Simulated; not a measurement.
# F8H2K4, PBEsol: a self-consistent calculation at fixed positions

Program: an electronic-structure code (development build), plane waves with its own PAW datasets. The cell is a known structure type with other elements put in, at an estimated volume, with no exact symmetry. It was generated, and needn't be a real material.

## Input

Lengths are in Å, energies in eV and positions fractional. Keys for the starting density, mixing and convergence are left out.

```yaml
crystal:
  lattice:
    - [0.00895264, 6.00321851, -0.05755848]
    - [6.14517751, -2.99252423, -0.03372411]
    - [3.35369592, 0.06893769, -7.00681732]
  atoms:
    - { symbol: F, position: [0.29477, 0.64619, 0.619282] }
    - { symbol: F, position: [0.649932, 0.355726, 0.35937] }
    - { symbol: H, position: [0.171655, 0.339447, 0.770157] }
    - { symbol: H, position: [0.822193, 0.620521, 0.216346] }
    - { symbol: F, position: [0.114159, 0.16555, 0.639829] }
    - { symbol: F, position: [0.901814, 0.814741, 0.370253] }
    - { symbol: F, position: [0.407416, 0.30932, 0.901326] }
    - { symbol: F, position: [0.127665, 0.750757, 0.049468] }
    - { symbol: F, position: [0.654851, 0.691257, 0.114157] }
    - { symbol: F, position: [0.889006, 0.239595, 0.977919] }
    - { symbol: K, position: [0.805818, 0.680599, 0.726157] }
    - { symbol: K, position: [0.162121, 0.303147, 0.261316] }
    - { symbol: K, position: [0.544462, 0.020077, 0.783317] }
    - { symbol: K, position: [0.461426, 0.972897, 0.250238] }
kpoints:
  mp_grid: { grid: [4, 3, 3], shift: [0.5, 0.5, 0.5] }
magnetization:
  spin_polarized: false
scf:
  occupations: { method: fermi_dirac }
hamiltonian:
  pseudopotentials: { kind: paw }
  xc: pbesol
basis:
  ecutwfc: 420
```

## Result

- Free energy: -12499.5053 eV per cell, -892.8218 eV per atom (its zero depends on the PAW datasets)
- Energy extrapolated to zero smearing: -12499.2079 eV per cell
- Valence electrons: 94
- k-points at the start of the run: 18
- Spin: not polarised

Electrons near each atom are the smooth valence density's integral over a sphere (radii in Å: F 0.96, H 0.66, K 1.40). The spheres may overlap, only waves up to 11 Å⁻¹ are summed, and the values aren't ionic charges.

| Atom | Electrons |
|---|---|
| F 1 | 6.54 |
| F 2 | 6.56 |
| H 3 | 0.29 |
| H 4 | 0.39 |
| F 5 | 6.55 |
| F 6 | 6.54 |
| F 7 | 6.55 |
| F 8 | 6.54 |
| F 9 | 6.55 |
| F 10 | 6.53 |
| K 11 | 7.85 |
| K 12 | 7.81 |
| K 13 | 7.80 |
| K 14 | 7.81 |

Long-wave Fourier components of the smooth valence density, as its integral over the cell times exp(-iG·r), in electrons:

| h k l | d, Å | Re | Im |
|---|---|---|---|
| 0 0 1 | 6.971 | 5.76 | -2.21 |
| 0 1 1 | 5.728 | 1.97 | -1.75 |
| 0 1 0 | 5.520 | 1.46 | 0.35 |
| 1 -1 0 | 5.286 | 5.35 | -3.04 |
| 1 0 0 | 5.261 | -1.78 | 0.61 |
| 1 0 1 | 4.748 | 0.66 | 1.29 |
| 1 -1 -1 | 4.672 | -1.31 | 0.46 |
| 1 -1 1 | 3.865 | -8.92 | 0.55 |
| 1 0 -1 | 3.805 | -6.40 | 2.71 |
| 0 1 2 | 3.799 | 10.6 | 2.69 |
| 0 1 -1 | 3.620 | -2.17 | -2.72 |
| 0 0 2 | 3.486 | -11.8 | -0.70 |
| 1 1 1 | 3.382 | -4.60 | -0.36 |
| 1 -2 -1 | 3.367 | -8.45 | -2.96 |

This state isn't known to be the ground state.
